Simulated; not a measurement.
# PtO, PBE: a self-consistent calculation at fixed positions

Program: an electronic-structure code (development build), plane waves with its own PAW datasets. The cell is a known structure type with other elements put in, at an estimated volume. It was generated, and needn't be a real material.

## Input

Lengths are in Å, energies in eV and positions fractional. Keys for the starting density, mixing and convergence are left out.

```yaml
crystal:
  lattice:
    - [2.807043, 0.0, 0.0]
    - [0.0, 2.807043, 0.0]
    - [0.0, 0.0, 2.807043]
  atoms:
    - { symbol: Pt, position: [0.0, 0.0, 0.0] }
    - { symbol: O, position: [0.5, 0.5, 0.5] }
kpoints:
  mp_grid: { grid: [6, 6, 6], shift: [0.0, 0.0, 0.0] }
magnetization:
  spin_polarized: false
scf:
  occupations: { method: tetrahedron }
  lower_state_search: "off"
hamiltonian:
  pseudopotentials: { kind: paw }
  xc: pbe
basis:
  ecutwfc: 420
```

## Result

- Free energy: -13086.2083 eV per cell, -6543.1041 eV per atom (its zero depends on the PAW datasets)
- Valence electrons: 24
- k-points at the start of the run: 20
- Spin: not polarised

Electrons near each atom are the smooth valence density's integral over a sphere (radii in Å: Pt 1.40, O 0.95). The spheres may overlap, only waves up to 11 Å⁻¹ are summed, and the values aren't ionic charges.

| Atom | Electrons |
|---|---|
| Pt 1 | 16.83 |
| O 2 | 5.44 |

Long-wave Fourier components of the smooth valence density, as the integral over the cell of the density times exp(-iG·r), in electrons:

| h k l | d, Å | Re | Im |
|---|---|---|---|
| 0 0 1 | 2.807 | 5.99 | 0.00 |
| 0 1 0 | 2.807 | 5.99 | 0.00 |
| 1 0 0 | 2.807 | 5.99 | 0.00 |
| 0 1 1 | 1.985 | 9.23 | 0.00 |
| 0 1 -1 | 1.985 | 9.23 | 0.00 |
| 1 0 1 | 1.985 | 9.23 | 0.00 |
| 1 0 -1 | 1.985 | 9.23 | 0.00 |
| 1 1 0 | 1.985 | 9.23 | 0.00 |
| 1 -1 0 | 1.985 | 9.23 | 0.00 |
| 1 1 1 | 1.621 | 2.07 | 0.00 |
| 1 1 -1 | 1.621 | 2.07 | 0.00 |
| 1 -1 1 | 1.621 | 2.07 | 0.00 |
| 1 -1 -1 | 1.621 | 2.07 | 0.00 |
| 0 0 2 | 1.403 | 4.26 | 0.00 |

This state isn't known to be the ground state.
